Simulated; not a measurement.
# Rb2F6Ge, r2SCAN with spin-orbit coupling: a self-consistent calculation at fixed positions

Program: an electronic-structure code (development build), plane waves with its own PAW datasets. The cell is strained, with displaced atoms. It was generated, and needn't be a real material.

## Input

Lengths are in Å, energies in eV and positions fractional. Keys for the starting density, mixing and convergence are left out.

```yaml
crystal:
  lattice:
    - [5.763197, -0.034004, -0.052615]
    - [-2.911047, 5.2158, 0.119235]
    - [-0.043303, 0.088314, 4.875646]
  atoms:
    - { symbol: Rb, position: [0.334651, 0.668508, 0.696161] }
    - { symbol: Rb, position: [0.670452, 0.338931, 0.302361] }
    - { symbol: F, position: [0.142467, 0.861146, 0.215566] }
    - { symbol: F, position: [0.150563, 0.28684, 0.217036] }
    - { symbol: F, position: [0.70844, 0.857433, 0.210089] }
    - { symbol: F, position: [0.850403, 0.144383, 0.782155] }
    - { symbol: F, position: [0.286848, 0.138885, 0.789987] }
    - { symbol: F, position: [0.864575, 0.711628, 0.792048] }
    - { symbol: Ge, position: [0.991502, 0.998161, 0.006239] }
kpoints:
  mp_grid: { grid: [4, 4, 4], shift: [0.5, 0.0, 0.5] }
magnetization:
  noncollinear: true
  spin_orbit: true
scf:
  occupations: { method: fermi_dirac, width: 0.0254 }
hamiltonian:
  pseudopotentials: { kind: paw_fr }
  xc: r2scan
basis:
  ecutwfc: 500
```

## Result

- Free energy: -15715.8037 eV per cell, -1746.2004 eV per atom (its zero depends on the PAW datasets)
- Energy extrapolated to zero smearing: -15715.8037 eV per cell
- Valence electrons: 74
- k-points at the start of the run: 32
- Spin: spinor wavefunctions, with every site's spin moment under 0.01 μB

Electrons near each atom are the smooth valence density's integral over a sphere (radii in Å: Rb 1.40, F 0.96, Ge 1.40). The spheres may overlap, only waves up to 11 Å⁻¹ are summed, and the values aren't ionic charges.

| Atom | Electrons |
|---|---|
| Rb 1 | 7.47 |
| Rb 2 | 7.47 |
| F 3 | 6.81 |
| F 4 | 6.76 |
| F 5 | 6.81 |
| F 6 | 6.78 |
| F 7 | 6.77 |
| F 8 | 6.76 |
| Ge 9 | 15.41 |

Long-wave Fourier components of the smooth valence density, as its integral over the cell times exp(-iG·r), in electrons:

| h k l | d, Å | Re | Im |
|---|---|---|---|
| 0 1 0 | 5.196 | 18.4 | 0.21 |
| 1 -1 0 | 5.063 | 17.9 | -0.12 |
| 1 0 0 | 5.016 | 18.0 | 0.43 |
| 0 0 1 | 4.873 | 16.2 | -0.50 |
| 0 1 1 | 3.620 | 13.1 | 0.15 |
| 1 -1 -1 | 3.570 | 15.9 | 1.33 |
| 1 0 1 | 3.498 | 15.3 | 0.49 |
| 0 1 -1 | 3.493 | 15.9 | 0.68 |
| 1 0 -1 | 3.492 | 13.0 | 0.86 |
| 1 -1 1 | 3.454 | 13.4 | -1.43 |
| 1 -2 0 | 2.983 | 8.69 | 0.45 |
| 1 1 0 | 2.954 | 8.58 | 0.50 |
| 2 -1 0 | 2.881 | 7.99 | -1.07 |
| 0 2 0 | 2.598 | -7.65 | 0.30 |

This state isn't known to be the ground state.
